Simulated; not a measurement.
# N2O8Ag4, a composed functional: a self-consistent calculation at fixed positions

Program: an electronic-structure code (development build), plane waves with its own PAW datasets. The cell is a known structure type with other elements put in, at an estimated volume, with no exact symmetry. It was generated, and needn't be a real material.

## Input

Lengths are in Å, energies in eV and positions fractional. Keys for the starting density, mixing and convergence are left out.

```yaml
crystal:
  lattice:
    - [-5.68620555, -0.00025619, 0.00200697]
    - [2.84133225, -0.00487464, 5.01285302]
    - [2.84338276, 6.20745693, -0.00720159]
  atoms:
    - { symbol: "N", position: [0.127418, 0.255748, 0.256103] }
    - { symbol: "N", position: [0.881724, 0.764821, 0.747153] }
    - { symbol: O, position: [0.28279, 0.405868, 0.110923] }
    - { symbol: O, position: [0.141798, 0.426153, 0.395909] }
    - { symbol: O, position: [0.2565, 0.078843, 0.378023] }
    - { symbol: O, position: [0.83735, 0.078012, 0.110717] }
    - { symbol: O, position: [0.71609, 0.573533, 0.890769] }
    - { symbol: O, position: [0.870603, 0.581425, 0.624047] }
    - { symbol: O, position: [0.752325, 0.921779, 0.613462] }
    - { symbol: O, position: [0.171451, 0.918214, 0.888695] }
    - { symbol: Ag, position: [0.438843, 0.879046, 0.246688] }
    - { symbol: Ag, position: [0.797455, 0.608313, 0.253869] }
    - { symbol: Ag, position: [0.561344, 0.112392, 0.756228] }
    - { symbol: Ag, position: [0.187577, 0.388267, 0.736533] }
kpoints:
  mp_grid: { grid: [4, 4, 3], shift: [0.5, 0.0, 0.5] }
magnetization:
  spin_polarized: false
scf:
  occupations: { method: methfessel_paxton, width: 0.1745 }
  lower_state_search: "off"
hamiltonian:
  pseudopotentials: { kind: paw }
  xc: { exchange: rpw86, correlation: lyp }
basis:
  ecutwfc: 420
```

## Result

- Free energy: -35882.3361 eV per cell, -2563.0240 eV per atom (its zero depends on the PAW datasets)
- Energy extrapolated to zero smearing: -35882.3340 eV per cell
- Valence electrons: 134
- k-points at the start of the run: 24
- Spin: not polarised

Electrons near each atom are the smooth valence density's integral over a sphere (radii in Å: N 1.02, O 0.95, Ag 1.40). The spheres may overlap, only waves up to 11 Å⁻¹ are summed, and the values aren't ionic charges.

| Atom | Electrons |
|---|---|
| N 1 | 5.45 |
| N 2 | 5.58 |
| O 3 | 5.63 |
| O 4 | 5.66 |
| O 5 | 5.63 |
| O 6 | 5.64 |
| O 7 | 5.56 |
| O 8 | 5.67 |
| O 9 | 5.73 |
| O 10 | 5.70 |
| Ag 11 | 17.82 |
| Ag 12 | 17.80 |
| Ag 13 | 17.80 |
| Ag 14 | 17.84 |

Long-wave Fourier components of the smooth valence density, as its integral over the cell times exp(-iG·r), in electrons:

| h k l | d, Å | Re | Im |
|---|---|---|---|
| 0 0 1 | 6.207 | -0.53 | 0.21 |
| 0 1 0 | 5.014 | -0.53 | 0.08 |
| 1 0 -1 | 4.598 | -3.65 | -0.81 |
| 1 -1 0 | 4.595 | -3.53 | 0.83 |
| 1 0 0 | 4.595 | -3.06 | -0.07 |
| 1 -1 -1 | 4.592 | 3.37 | 0.02 |
| 0 1 -1 | 3.904 | -16.6 | -0.37 |
| 0 1 1 | 3.897 | 20.8 | 0.58 |
| 1 0 -2 | 3.176 | 0.68 | 1.10 |
| 1 -1 1 | 3.175 | 0.93 | -3.26 |
| 1 0 1 | 3.173 | -4.31 | 2.83 |
| 1 -1 -2 | 3.172 | -5.03 | 2.00 |
| 0 0 2 | 3.104 | -52.1 | -1.08 |
| 2 -1 -1 | 2.843 | -1.90 | -0.65 |

This state isn't known to be the ground state.
